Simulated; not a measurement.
# O2Ir4, a composed functional: a self-consistent calculation at fixed positions

Program: an electronic-structure code (development build), plane waves with its own PAW datasets. The cell is a known structure type with other elements put in, at an estimated volume. It was generated, and needn't be a real material.

## Input

Lengths are in Å, energies in eV and positions fractional. Keys for the starting density, mixing and convergence are left out.

```yaml
crystal:
  lattice:
    - [0.0, 3.310979, 3.310979]
    - [3.310979, 0.0, 3.310979]
    - [3.310979, 3.310979, 0.0]
  atoms:
    - { symbol: O, position: [0.0, 0.0, 0.0] }
    - { symbol: O, position: [0.25, 0.25, 0.25] }
    - { symbol: Ir, position: [0.625, 0.625, 0.625] }
    - { symbol: Ir, position: [0.125, 0.625, 0.625] }
    - { symbol: Ir, position: [0.625, 0.625, 0.125] }
    - { symbol: Ir, position: [0.625, 0.125, 0.625] }
kpoints:
  mp_grid: { grid: [3, 3, 3], shift: [0, 0, 0] }
magnetization:
  spin_polarized: false
scf:
  occupations: { method: fermi_dirac }
hamiltonian:
  pseudopotentials: { kind: paw }
  xc:
    exchange: hjs_pbesol
    correlation: pbesol
    exx: { coeff: 0.265, omega: 0.208 }
basis:
  ecutwfc: 420
```

## Result

The hybrid ran on the mesh above. Its free energy and density were then corrected to a 5×5×5 mesh, by adding the change that a PBEsol run showed between the two meshes.

- Free energy: -48455.2500 eV per cell, -8075.8750 eV per atom (its zero depends on the PAW datasets)
- Valence electrons: 80
- k-points at the start of the run: 4
- Spin: not polarised

Electrons near each atom are the smooth valence density's integral over a sphere (radii in Å: O 0.95, Ir 1.40). The spheres may overlap, only waves up to 11 Å⁻¹ are summed, and the values aren't ionic charges.

| Atom | Electrons |
|---|---|
| O 1 | 5.34 |
| O 2 | 5.34 |
| Ir 3 | 17.01 |
| Ir 4 | 17.01 |
| Ir 5 | 17.01 |
| Ir 6 | 17.01 |

Long-wave Fourier components of the smooth valence density, as its integral over the cell times exp(-iG·r), in electrons:

| h k l | d, Å | Re | Im |
|---|---|---|---|
| 0 1 0 | 3.823 | -12.0 | 12.0 |
| 1 0 0 | 3.823 | -12.0 | 12.0 |
| 1 1 1 | 3.823 | -12.0 | -12.0 |
| 0 0 1 | 3.823 | -12.0 | 12.0 |
| 1 2 1 | 2.341 | 7.12 | 0.00 |
| 2 1 1 | 2.341 | 7.12 | 0.00 |
| 0 1 -1 | 2.341 | 7.12 | 0.00 |
| 1 0 -1 | 2.341 | 7.12 | 0.00 |
| 1 1 2 | 2.341 | 7.12 | 0.00 |
| 1 -1 0 | 2.341 | 7.12 | 0.00 |
| 0 1 2 | 1.997 | 10.9 | 10.9 |
| 0 2 1 | 1.997 | 10.9 | 10.9 |
| 1 0 2 | 1.997 | 10.9 | 10.9 |
| 1 1 -1 | 1.997 | 10.9 | -10.9 |

This state isn't known to be the ground state.
